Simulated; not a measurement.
# Ti2O2Cl2, a composed functional: a self-consistent calculation at fixed positions

Program: an electronic-structure code (development build), plane waves with its own PAW datasets. The cell is a known structure type with other elements put in, then strained and with its atoms displaced. It was generated, and needn't be a real material.

## Input

Lengths are in Å, energies in eV and positions fractional. Keys for the starting density, mixing and convergence are left out.

```yaml
crystal:
  lattice:
    - [3.727048, 0.002461, -0.006312]
    - [0.002266, 3.439404, -0.001549]
    - [-0.014216, -0.003788, 8.406569]
  atoms:
    - { symbol: Ti, position: [0.234892, 0.769962, 0.114394], spin: 1.0 }
    - { symbol: Ti, position: [0.75161, 0.236242, 0.892036], spin: 1.0 }
    - { symbol: O, position: [0.258141, 0.252472, 0.94555], spin: 0.0 }
    - { symbol: O, position: [0.74882, 0.749745, 0.046347], spin: 0.0 }
    - { symbol: Cl, position: [0.249179, 0.264997, 0.324025], spin: 0.0 }
    - { symbol: Cl, position: [0.754588, 0.762594, 0.672472], spin: 0.0 }
kpoints:
  mp_grid: { grid: [3, 3, 1], shift: [0, 0, 0] }
magnetization:
  spin_polarized: true
scf:
  occupations: { method: fermi_dirac, width: 0.0374 }
hamiltonian:
  pseudopotentials: { kind: paw }
  xc:
    exchange: pbe
    correlation: pbe
    exx: { coeff: 0.245, omega: 0.1 }
total_charge: 2
basis:
  ecutwfc: 420
```

## Result

The hybrid ran on the mesh above. Its free energy and density were then corrected to a 5×5×2 mesh, by adding the change that a PBE run showed between the two meshes.

- Free energy: -8314.3041 eV per cell, -1385.7173 eV per atom (its zero depends on the PAW datasets)
- Valence electrons: 48
- k-points at the start of the run: 5
- Spin: collinear, with every site's spin moment under 0.01 μB

Electrons near each atom are the smooth valence density's integral over a sphere (radii in Å: Ti 1.40, O 0.95, Cl 1.28). The spheres may overlap, only waves up to 11 Å⁻¹ are summed, and the values aren't ionic charges.

| Atom | Electrons |
|---|---|
| Ti 1 | 10.82 |
| Ti 2 | 10.95 |
| O 3 | 5.74 |
| O 4 | 5.75 |
| Cl 5 | 5.97 |
| Cl 6 | 5.95 |

Long-wave Fourier components of the smooth valence density, as its integral over the cell times exp(-iG·r), in electrons:

| h k l | d, Å | Re | Im |
|---|---|---|---|
| 0 0 1 | 8.406 | 21.6 | -0.07 |
| 0 0 2 | 4.203 | 5.60 | 0.15 |
| 1 0 0 | 3.727 | 0.71 | 0.04 |
| 0 1 0 | 3.439 | 1.52 | -0.04 |
| 1 0 -1 | 3.412 | 14.2 | 0.64 |
| 1 0 1 | 3.403 | -13.6 | -0.20 |
| 0 1 -1 | 3.184 | -4.41 | -0.60 |
| 0 1 1 | 3.182 | 6.66 | 0.14 |
| 0 0 3 | 2.802 | 4.38 | 0.99 |
| 1 0 -2 | 2.793 | 3.11 | 1.66 |
| 1 0 2 | 2.784 | -3.41 | 0.18 |
| 0 1 -2 | 2.663 | -21.5 | 0.51 |
| 0 1 2 | 2.661 | 21.9 | -0.82 |
| 1 1 0 | 2.529 | -0.85 | 1.02 |

This state isn't known to be the ground state.
